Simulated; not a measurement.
# Ge4Fe4Dy2, r2SCAN +U: a self-consistent calculation at fixed positions

Program: an electronic-structure code (development build), plane waves with its own PAW datasets. The cell is strained, with displaced atoms. It was generated, and needn't be a real material.

## Input

Lengths are in Å, energies in eV and positions fractional. Keys for the starting density, mixing and convergence are left out.

```yaml
crystal:
  lattice:
    - [0.03831, 7.938831, -0.012581]
    - [4.014362, 0.019155, 0.003691]
    - [2.011884, 2.002591, -5.24831]
  atoms:
    - { symbol: Ge, position: [0.13028, 0.371312, 0.245883] }
    - { symbol: Ge, position: [0.692799, 0.361809, 0.226444] }
    - { symbol: Ge, position: [0.353623, 0.598419, 0.732839] }
    - { symbol: Ge, position: [0.815153, 0.659993, 0.737285] }
    - { symbol: Fe, position: [0.375931, 0.232656, 0.531278] }
    - { symbol: Fe, position: [0.870774, 0.14266, 0.509419] }
    - { symbol: Fe, position: [0.107675, 0.730504, 0.522243] }
    - { symbol: Fe, position: [0.614132, 0.780895, 0.42969] }
    - { symbol: Dy, position: [0.022863, 0.99292, 0.004618] }
    - { symbol: Dy, position: [0.462695, 0.957834, 0.018888] }
kpoints:
  mp_grid: { grid: [3, 5, 4], shift: [0.5, 0.5, 0.5] }
magnetization:
  spin_polarized: false
scf:
  occupations: { method: gaussian, width: 0.0133 }
hamiltonian:
  pseudopotentials: { kind: paw }
  xc: r2scan
  hubbard:
    projectors: all-electron-ortho-atomic
    sites:
      - { species: Dy, l: f, u_eff: 4.8 }
      - { species: Fe, l: d, u_eff: 4.44 }
basis:
  ecutwfc: 500
```

## Result

- Free energy: -56360.7350 eV per cell, -5636.0735 eV per atom (its zero depends on the PAW datasets)
- Energy extrapolated to zero smearing: -56360.7347 eV per cell
- Valence electrons: 160
- k-points at the start of the run: 30
- Spin: not polarised

Electrons near each atom are the smooth valence density's integral over a sphere (radii in Å: Ge 1.40, Fe 1.40, Dy 1.40). The spheres may overlap, only waves up to 11 Å⁻¹ are summed, and the values aren't ionic charges.

| Atom | Electrons |
|---|---|
| Ge 1 | 13.50 |
| Ge 2 | 13.41 |
| Ge 3 | 13.65 |
| Ge 4 | 13.92 |
| Fe 5 | 15.89 |
| Fe 6 | 16.58 |
| Fe 7 | 15.84 |
| Fe 8 | 16.11 |
| Dy 9 | 18.01 |
| Dy 10 | 17.95 |

Eigenvalues of the Hubbard occupation matrices (for one spin):

- Fe 5 3d: 0.11 0.62 0.88 0.92 0.93
- Fe 6 3d: 0.19 0.71 0.82 0.88 0.94
- Fe 7 3d: 0.18 0.55 0.87 0.90 0.94
- Fe 8 3d: 0.19 0.63 0.83 0.91 0.93
- Dy 9 4f: 0.00 0.00 0.89 0.99 0.99 1.00 1.00
- Dy 10 4f: 0.00 0.00 0.90 0.99 0.99 1.00 1.00

Long-wave Fourier components of the smooth valence density, as its integral over the cell times exp(-iG·r), in electrons:

| h k l | d, Å | Re | Im |
|---|---|---|---|
| 1 0 0 | 7.417 | 1.97 | -1.77 |
| 1 0 1 | 5.257 | 6.23 | -5.22 |
| 0 0 1 | 5.247 | -21.9 | -3.01 |
| 0 1 0 | 3.752 | 9.89 | 6.41 |
| 0 1 1 | 3.747 | -5.69 | -2.66 |
| 2 0 1 | 3.716 | -19.9 | -6.07 |
| 2 0 0 | 3.709 | 11.7 | 3.32 |
| 1 0 -1 | 3.706 | -6.95 | -3.77 |
| 1 1 1 | 3.544 | -9.93 | -13.8 |
| 1 -1 0 | 3.520 | 4.91 | 5.78 |
| 1 1 0 | 3.199 | 0.14 | -0.14 |
| 1 -1 -1 | 3.175 | -10.3 | -16.4 |
| 2 1 1 | 2.836 | 15.2 | -4.24 |
| 2 -1 0 | 2.809 | 14.5 | 1.99 |

A later search on this cell and these settings reached a state 1.2 meV per atom lower, so the state above isn't the ground state.
